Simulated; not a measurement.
# Sr4Sn2S8, r2SCAN: a self-consistent calculation at fixed positions

Program: an electronic-structure code (development build), plane waves with its own PAW datasets. The cell is strained, with displaced atoms. It was generated, and needn't be a real material.

## Input

Lengths are in Å, energies in eV and positions fractional. Keys for the starting density, mixing and convergence are left out.

```yaml
crystal:
  lattice:
    - [-10.155272, -0.266963, -0.290036]
    - [-0.032668, -5.198679, 3.617573]
    - [0.243231, 5.208503, 3.631558]
  atoms:
    - { symbol: Sr, position: [0.00405, 0.237109, 0.204708] }
    - { symbol: Sr, position: [0.475709, 0.228753, 0.20231] }
    - { symbol: Sr, position: [0.734809, 0.467514, 0.816788] }
    - { symbol: Sr, position: [0.235944, 0.87439, 0.466338] }
    - { symbol: Sn, position: [0.7617, 0.899848, 0.478574] }
    - { symbol: Sn, position: [0.272655, 0.483575, 0.95277] }
    - { symbol: S, position: [0.941787, 0.079667, 0.577901] }
    - { symbol: S, position: [0.063006, 0.68486, 0.104456] }
    - { symbol: S, position: [0.54799, 0.086198, 0.648728] }
    - { symbol: S, position: [0.447644, 0.673957, 0.104052] }
    - { symbol: S, position: [0.755977, 0.499668, 0.382615] }
    - { symbol: S, position: [0.23869, 0.388759, 0.516254] }
    - { symbol: S, position: [0.741554, 0.922839, 0.127999] }
    - { symbol: S, position: [0.223604, 0.077086, 0.945137] }
kpoints:
  mp_grid: { grid: [2, 3, 3], shift: [0.5, 0.5, 0.0] }
magnetization:
  spin_polarized: false
scf:
  occupations: { method: fermi_dirac }
  lower_state_search: "off"
hamiltonian:
  pseudopotentials: { kind: paw }
  xc: r2scan
basis:
  ecutwfc: 500
```

## Result

- Free energy: -33563.5069 eV per cell, -2397.3933 eV per atom (its zero depends on the PAW datasets)
- Energy extrapolated to zero smearing: -33563.5069 eV per cell
- Valence electrons: 116
- k-points at the start of the run: 9
- Spin: not polarised

Electrons near each atom are the smooth valence density's integral over a sphere (radii in Å: Sr 1.40, Sn 1.40, S 1.32). The spheres may overlap, only waves up to 11 Å⁻¹ are summed, and the values aren't ionic charges.

| Atom | Electrons |
|---|---|
| Sr 1 | 8.01 |
| Sr 2 | 7.97 |
| Sr 3 | 8.00 |
| Sr 4 | 8.04 |
| Sn 5 | 12.69 |
| Sn 6 | 12.43 |
| S 7 | 5.60 |
| S 8 | 5.31 |
| S 9 | 5.27 |
| S 10 | 5.52 |
| S 11 | 5.39 |
| S 12 | 5.31 |
| S 13 | 5.48 |
| S 14 | 5.35 |

Long-wave Fourier components of the smooth valence density, as the integral over the cell of the density times exp(-iG·r), in electrons:

| h k l | d, Å | Re | Im |
|---|---|---|---|
| 1 0 0 | 10.132 | 0.18 | -1.75 |
| 0 0 1 | 5.943 | -0.37 | -12.0 |
| 0 1 0 | 5.940 | 1.83 | -4.95 |
| 1 0 -1 | 5.308 | -4.65 | -14.4 |
| 0 1 -1 | 5.198 | -23.0 | -0.06 |
| 1 -1 0 | 5.163 | 8.52 | 10.1 |
| 1 1 0 | 5.087 | -1.96 | 11.5 |
| 2 0 0 | 5.066 | -25.7 | 1.48 |
| 1 0 1 | 4.961 | -4.28 | -19.2 |
| 1 1 -1 | 4.727 | -0.41 | -0.52 |
| 1 -1 1 | 4.529 | 3.20 | 0.55 |
| 2 0 -1 | 4.011 | 5.82 | 12.4 |
| 2 -1 0 | 3.888 | 5.94 | 12.8 |
| 2 1 0 | 3.822 | 8.20 | -16.4 |

This state isn't known to be the ground state.
